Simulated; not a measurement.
# Gd2Ge2Er2, r2SCAN: a self-consistent calculation at fixed positions

Program: an electronic-structure code (development build), plane waves with its own PAW datasets. The cell is a known structure type with other elements put in, at an estimated volume. It was generated, and needn't be a real material.

## Input

Lengths are in Å, energies in eV and positions fractional. Keys for the starting density, mixing and convergence are left out.

```yaml
crystal:
  lattice:
    - [0.0, 4.28356582, 0.0]
    - [4.28356582, 0.0, 0.0]
    - [2.14178291, 2.14178291, -8.14951885]
  atoms:
    - { symbol: Gd, position: [0.3252, 0.3252, 0.3496] }
    - { symbol: Gd, position: [0.6748, 0.6748, 0.6504] }
    - { symbol: Ge, position: [0.1214, 0.1214, 0.7572] }
    - { symbol: Ge, position: [0.8786, 0.8786, 0.2428] }
    - { symbol: Er, position: [0.0, 0.5, 0.0] }
    - { symbol: Er, position: [0.5, 0.0, 0.0] }
kpoints:
  mp_grid: { grid: [4, 4, 3], shift: [0.0, 0.0, 0.5] }
magnetization:
  spin_polarized: true
scf:
  occupations: { method: fermi_dirac }
hamiltonian:
  pseudopotentials: { kind: paw }
  xc: r2scan
basis:
  ecutwfc: 500
```

## Result

- Free energy: -51501.8050 eV per cell, -8583.6342 eV per atom (its zero depends on the PAW datasets)
- Energy extrapolated to zero smearing: -51501.7398 eV per cell
- Valence electrons: 108
- k-points at the start of the run: 17
- Spin: collinear
- Total spin moment of the cell: about 21.8 μB

Electrons near each atom are the smooth valence density's integral over a sphere (radii in Å: Gd 1.40, Ge 1.40, Er 1.40). The spheres may overlap, only waves up to 11 Å⁻¹ are summed, and the values aren't ionic charges. The spin moments are the program's own, from other spheres that don't overlap.

| Atom | Electrons | Spin moment, μB |
|---|---|---|
| Gd 1 | 15.65 | 7.35 |
| Gd 2 | 15.65 | 7.35 |
| Ge 3 | 13.14 | -0.12 |
| Ge 4 | 13.14 | -0.12 |
| Er 5 | 20.02 | 3.00 |
| Er 6 | 20.02 | 3.00 |

Long-wave Fourier components of the smooth valence density, as its integral over the cell times exp(-iG·r), in electrons:

| h k l | d, Å | Re | Im |
|---|---|---|---|
| 0 0 1 | 8.149 | 23.0 | 0.00 |
| 0 1 0 | 4.143 | 4.59 | 0.00 |
| 0 1 1 | 4.143 | 4.59 | 0.00 |
| 1 0 0 | 4.143 | 4.59 | 0.00 |
| 1 0 1 | 4.143 | 4.59 | 0.00 |
| 0 0 2 | 4.075 | 3.30 | 0.00 |
| 0 1 2 | 3.364 | 8.69 | 0.00 |
| 0 1 -1 | 3.364 | 8.69 | 0.00 |
| 1 0 2 | 3.364 | 8.69 | 0.00 |
| 1 0 -1 | 3.364 | 8.69 | 0.00 |
| 1 1 1 | 3.029 | 11.6 | 0.00 |
| 1 -1 0 | 3.029 | 11.6 | 0.00 |
| 1 1 0 | 2.839 | -38.3 | 0.00 |
| 1 1 2 | 2.839 | -38.3 | 0.00 |

This state isn't known to be the ground state. An open f shell has many self-consistent states, and a run often ends in a higher one.
